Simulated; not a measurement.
# Sn4Li9, r2SCAN: a self-consistent calculation at fixed positions

Program: an electronic-structure code (development build), plane waves with its own PAW datasets. The cell is a known structure type with other elements put in, then strained and with its atoms displaced. It was generated, and needn't be a real material.

## Input

Lengths are in Å, energies in eV and positions fractional. Keys for the starting density, mixing and convergence are left out.

```yaml
crystal:
  lattice:
    - [-0.026625, 5.047454, 0.030671]
    - [10.448873, -2.579635, -0.032722]
    - [1.577981, -0.044053, -5.766059]
  atoms:
    - { symbol: Sn, position: [0.854801, 0.683852, 0.19268] }
    - { symbol: Sn, position: [0.165181, 0.315528, 0.765463] }
    - { symbol: Sn, position: [0.416831, 0.775442, 0.953959] }
    - { symbol: Sn, position: [0.642651, 0.220693, 0.078081] }
    - { symbol: Li, position: [0.995597, 0.020407, 0.984992] }
    - { symbol: Li, position: [0.898351, 0.841554, 0.611625] }
    - { symbol: Li, position: [0.07656, 0.170586, 0.363881] }
    - { symbol: Li, position: [0.233249, 0.458227, 0.167621] }
    - { symbol: Li, position: [0.781109, 0.538845, 0.826485] }
    - { symbol: Li, position: [0.331569, 0.606754, 0.523677] }
    - { symbol: Li, position: [0.668724, 0.398079, 0.468614] }
    - { symbol: Li, position: [0.46414, 0.900353, 0.31025] }
    - { symbol: Li, position: [0.516492, 0.084877, 0.693934] }
kpoints:
  mp_grid: { grid: [4, 2, 3], shift: [0.5, 0.0, 0.0] }
magnetization:
  spin_polarized: false
scf:
  occupations: { method: fermi_dirac }
  lower_state_search: "off"
hamiltonian:
  pseudopotentials: { kind: paw }
  xc: r2scan
basis:
  ecutwfc: 500
```

## Result

- Free energy: -26003.5834 eV per cell, -2000.2756 eV per atom (its zero depends on the PAW datasets)
- Energy extrapolated to zero smearing: -26003.4948 eV per cell
- Valence electrons: 83
- k-points at the start of the run: 12
- Spin: not polarised

Electrons near each atom are the smooth valence density's integral over a sphere (radii in Å: Sn 1.40, Li 1.40). The spheres may overlap, only waves up to 11 Å⁻¹ are summed, and the values aren't ionic charges.

| Atom | Electrons |
|---|---|
| Sn 1 | 12.22 |
| Sn 2 | 12.18 |
| Sn 3 | 12.23 |
| Sn 4 | 12.17 |
| Li 5 | 2.41 |
| Li 6 | 2.41 |
| Li 7 | 2.48 |
| Li 8 | 2.40 |
| Li 9 | 2.40 |
| Li 10 | 2.46 |
| Li 11 | 2.49 |
| Li 12 | 2.45 |
| Li 13 | 2.41 |

Long-wave Fourier components of the smooth valence density, as its integral over the cell times exp(-iG·r), in electrons:

| h k l | d, Å | Re | Im |
|---|---|---|---|
| 0 1 0 | 10.061 | -5.64 | -0.20 |
| 0 0 1 | 5.763 | 21.8 | -1.61 |
| 0 1 1 | 5.695 | 12.4 | 2.69 |
| 0 2 0 | 5.030 | -29.3 | -0.81 |
| 1 -1 0 | 4.903 | -3.08 | 3.42 |
| 1 0 0 | 4.887 | -4.08 | 2.45 |
| 0 1 -1 | 4.511 | -7.01 | 3.07 |
| 0 2 1 | 4.415 | -32.0 | -0.83 |
| 1 -2 0 | 4.046 | -8.72 | 0.20 |
| 1 1 0 | 4.019 | -8.53 | -1.17 |
| 1 -1 -1 | 3.884 | 4.91 | -2.58 |
| 1 0 1 | 3.828 | 8.06 | 3.56 |
| 1 0 -1 | 3.634 | -22.7 | 3.84 |
| 1 -2 -1 | 3.613 | 9.23 | -1.39 |

This state isn't known to be the ground state.
